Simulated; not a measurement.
# H2Ca2C, PBE: a self-consistent calculation at fixed positions

Program: an electronic-structure code (development build), plane waves with its own PAW datasets. The cell is a known structure type with other elements put in, then strained and with its atoms displaced. It was generated, and needn't be a real material.

## Input

Lengths are in Å, energies in eV and positions fractional. Keys for the starting density, mixing and convergence are left out.

```yaml
crystal:
  lattice:
    - [1.791839, 3.125018, 0.017767]
    - [-1.765829, 3.11, 0.042062]
    - [-0.039858, 0.056669, 5.99456]
  atoms:
    - { symbol: H, position: [0.331991, 0.311997, 0.587008] }
    - { symbol: H, position: [0.655905, 0.684034, 0.405421] }
    - { symbol: Ca, position: [0.346518, 0.339026, 0.220186] }
    - { symbol: Ca, position: [0.678356, 0.657842, 0.739557] }
    - { symbol: C, position: [0.969525, 0.991509, 0.987808] }
kpoints:
  mp_grid: { grid: [6, 6, 3], shift: [0.0, 0.0, 0.0] }
magnetization:
  spin_polarized: false
scf:
  occupations: { method: fermi_dirac }
  lower_state_search: "off"
hamiltonian:
  pseudopotentials: { kind: paw }
  xc: pbe
basis:
  ecutwfc: 420
```

## Result

- Free energy: -3914.8593 eV per cell, -782.9719 eV per atom (its zero depends on the PAW datasets)
- Energy extrapolated to zero smearing: -3914.7864 eV per cell
- Valence electrons: 26
- k-points at the start of the run: 56
- Spin: not polarised

Electrons near each atom are the smooth valence density's integral over a sphere (radii in Å: H 0.66, Ca 1.40, C 1.06). The spheres may overlap, only waves up to 11 Å⁻¹ are summed, and the values aren't ionic charges.

| Atom | Electrons |
|---|---|
| H 1 | 0.67 |
| H 2 | 0.67 |
| Ca 3 | 8.65 |
| Ca 4 | 8.67 |
| C 5 | 3.44 |

Long-wave Fourier components of the smooth valence density, as its integral over the cell times exp(-iG·r), in electrons:

| h k l | d, Å | Re | Im |
|---|---|---|---|
| 0 0 1 | 5.993 | 2.97 | 0.37 |
| 1 1 0 | 3.117 | -3.87 | 0.93 |
| 1 0 0 | 3.101 | -4.30 | 0.92 |
| 0 1 0 | 3.078 | -4.45 | 0.07 |
| 0 0 2 | 2.997 | -7.93 | -2.41 |
| 1 1 1 | 2.787 | 11.3 | 1.24 |
| 0 1 1 | 2.762 | -5.73 | -0.93 |
| 1 0 -1 | 2.757 | 10.7 | -1.49 |
| 1 0 1 | 2.752 | -5.94 | 0.20 |
| 1 1 -1 | 2.744 | -5.92 | 2.26 |
| 0 1 -1 | 2.715 | 10.2 | -1.00 |
| 1 1 2 | 2.181 | 6.28 | 1.41 |
| 0 1 2 | 2.170 | 3.55 | 1.10 |
| 1 0 -2 | 2.158 | 6.52 | -1.51 |

This state isn't known to be the ground state.
